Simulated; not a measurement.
# BaSnAg2S4, PBE: a self-consistent calculation at fixed positions

Program: an electronic-structure code (development build), plane waves with its own PAW datasets. The cell is strained, with displaced atoms. It was generated, and needn't be a real material.

## Input

Lengths are in Å, energies in eV and positions fractional. Keys for the starting density, mixing and convergence are left out.

```yaml
crystal:
  lattice:
    - [-3.650843, 4.20232, 3.377593]
    - [3.866855, -4.245555, 3.653411]
    - [3.44835, 4.067759, -3.428795]
  atoms:
    - { symbol: Ba, position: [0.983391, 0.973516, 0.983952] }
    - { symbol: Sn, position: [0.497166, 0.979641, 0.480047] }
    - { symbol: Ag, position: [0.196005, 0.486483, 0.726725] }
    - { symbol: Ag, position: [0.787243, 0.511037, 0.324727] }
    - { symbol: S, position: [0.584119, 0.410653, 0.517954] }
    - { symbol: S, position: [0.870513, 0.987618, 0.448733] }
    - { symbol: S, position: [0.454966, 0.97855, 0.869862] }
    - { symbol: S, position: [0.161774, 0.587017, 0.138061] }
kpoints:
  mp_grid: { grid: [4, 4, 4], shift: [0.0, 0.0, 0.0] }
magnetization:
  spin_polarized: false
scf:
  occupations: { method: fermi_dirac, width: 0.0648 }
  lower_state_search: "off"
hamiltonian:
  pseudopotentials: { kind: paw }
  xc: pbe
basis:
  ecutwfc: 420
```

## Result

- Free energy: -30767.7422 eV per cell, -3845.9678 eV per atom (its zero depends on the PAW datasets)
- Energy extrapolated to zero smearing: -30767.7414 eV per cell
- Valence electrons: 86
- k-points at the start of the run: 36
- Spin: not polarised

Electrons near each atom are the smooth valence density's integral over a sphere (radii in Å: Ba 1.40, Sn 1.40, Ag 1.40, S 1.32). The spheres may overlap, only waves up to 11 Å⁻¹ are summed, and the values aren't ionic charges.

| Atom | Electrons |
|---|---|
| Ba 1 | 7.31 |
| Sn 2 | 12.28 |
| Ag 3 | 17.95 |
| Ag 4 | 18.29 |
| S 5 | 5.63 |
| S 6 | 5.32 |
| S 7 | 5.24 |
| S 8 | 5.37 |

Long-wave Fourier components of the smooth valence density, as the integral over the cell of the density times exp(-iG·r), in electrons:

| h k l | d, Å | Re | Im |
|---|---|---|---|
| 1 -1 0 | 5.606 | -14.7 | 0.98 |
| 0 1 -1 | 5.377 | 1.18 | 1.33 |
| 0 0 1 | 5.344 | -17.3 | -0.17 |
| 1 0 0 | 5.324 | 1.74 | 1.45 |
| 0 1 0 | 5.221 | -13.7 | 3.19 |
| 1 0 -1 | 4.912 | -13.6 | -10.3 |
| 1 -1 1 | 4.131 | -17.1 | 4.19 |
| 1 -1 -1 | 3.649 | 30.2 | 5.20 |
| 1 1 -1 | 3.510 | 28.8 | 8.28 |
| 1 -2 1 | 3.308 | 34.6 | -14.6 |
| 2 -1 0 | 3.202 | 38.0 | 11.7 |
| 1 0 1 | 3.175 | 32.5 | -10.1 |
| 1 -2 0 | 3.135 | 1.43 | 6.09 |
| 0 1 -2 | 3.123 | 32.5 | -2.85 |

This state isn't known to be the ground state.
